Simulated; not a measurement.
# NaCd4As3, HSE06: a self-consistent calculation at fixed positions

Program: an electronic-structure code (development build), plane waves with its own PAW datasets. The cell is strained, with displaced atoms. It was generated, and needn't be a real material.

## Input

Lengths are in Å, energies in eV and positions fractional. Keys for the starting density, mixing and convergence are left out.

```yaml
crystal:
  lattice:
    - [2.1985, 3.807415, -0.000283]
    - [-2.199401, 3.807935, -0.000757]
    - [0.001496, -2.539963, 11.082309]
  atoms:
    - { symbol: Na, position: [0.432892, 0.482147, 0.52877] }
    - { symbol: Cd, position: [0.067771, 0.102546, 0.251835] }
    - { symbol: Cd, position: [0.920895, 0.894078, 0.725288] }
    - { symbol: Cd, position: [0.255575, 0.330593, 0.906747] }
    - { symbol: Cd, position: [0.735992, 0.69518, 0.120965] }
    - { symbol: As, position: [0.241755, 0.179516, 0.687322] }
    - { symbol: As, position: [0.760435, 0.715201, 0.331646] }
    - { symbol: As, position: [0.005907, 0.075359, 0.007871] }
kpoints:
  mp_grid: { grid: [3, 3, 1], shift: [0, 0, 0] }
magnetization:
  spin_polarized: false
scf:
  occupations: { method: methfessel_paxton, width: 0.0615 }
hamiltonian:
  pseudopotentials: { kind: paw }
  xc: hse06
basis:
  ecutwfc: 420
```

## Result

The hybrid ran on the mesh above. Its free energy and density were then corrected to a 5×5×2 mesh, by adding the change that a PBE run showed between the two meshes.

- Free energy: -49091.1479 eV per cell, -6136.3935 eV per atom (its zero depends on the PAW datasets)
- Valence electrons: 134
- k-points at the start of the run: 5
- Spin: not polarised

Electrons near each atom are the smooth valence density's integral over a sphere (radii in Å: Na 1.40, Cd 1.40, As 1.40). The spheres may overlap, only waves up to 11 Å⁻¹ are summed, and the values aren't ionic charges.

| Atom | Electrons |
|---|---|
| Na 1 | 8.21 |
| Cd 2 | 18.91 |
| Cd 3 | 18.86 |
| Cd 4 | 18.88 |
| Cd 5 | 18.94 |
| As 6 | 14.35 |
| As 7 | 14.30 |
| As 8 | 14.27 |

Long-wave Fourier components of the smooth valence density, as its integral over the cell times exp(-iG·r), in electrons:

| h k l | d, Å | Re | Im |
|---|---|---|---|
| 0 0 1 | 11.082 | 20.1 | -1.31 |
| 0 0 2 | 5.541 | -22.1 | -8.39 |
| 0 1 0 | 3.784 | 17.3 | -3.98 |
| 1 0 0 | 3.783 | 31.9 | -2.53 |
| 1 1 -1 | 3.783 | 25.0 | -8.52 |
| 0 1 -1 | 3.713 | -13.4 | -12.1 |
| 1 0 -1 | 3.712 | -12.8 | 0.42 |
| 1 1 0 | 3.711 | -18.7 | -7.07 |
| 0 0 3 | 3.694 | 21.8 | 3.08 |
| 0 1 1 | 3.462 | 22.0 | -3.84 |
| 1 1 -2 | 3.462 | 19.8 | 10.6 |
| 1 0 1 | 3.462 | 38.7 | -3.18 |
| 0 1 -2 | 3.305 | -35.1 | 0.28 |
| 1 0 -2 | 3.304 | -32.9 | -5.06 |

This state isn't known to be the ground state.
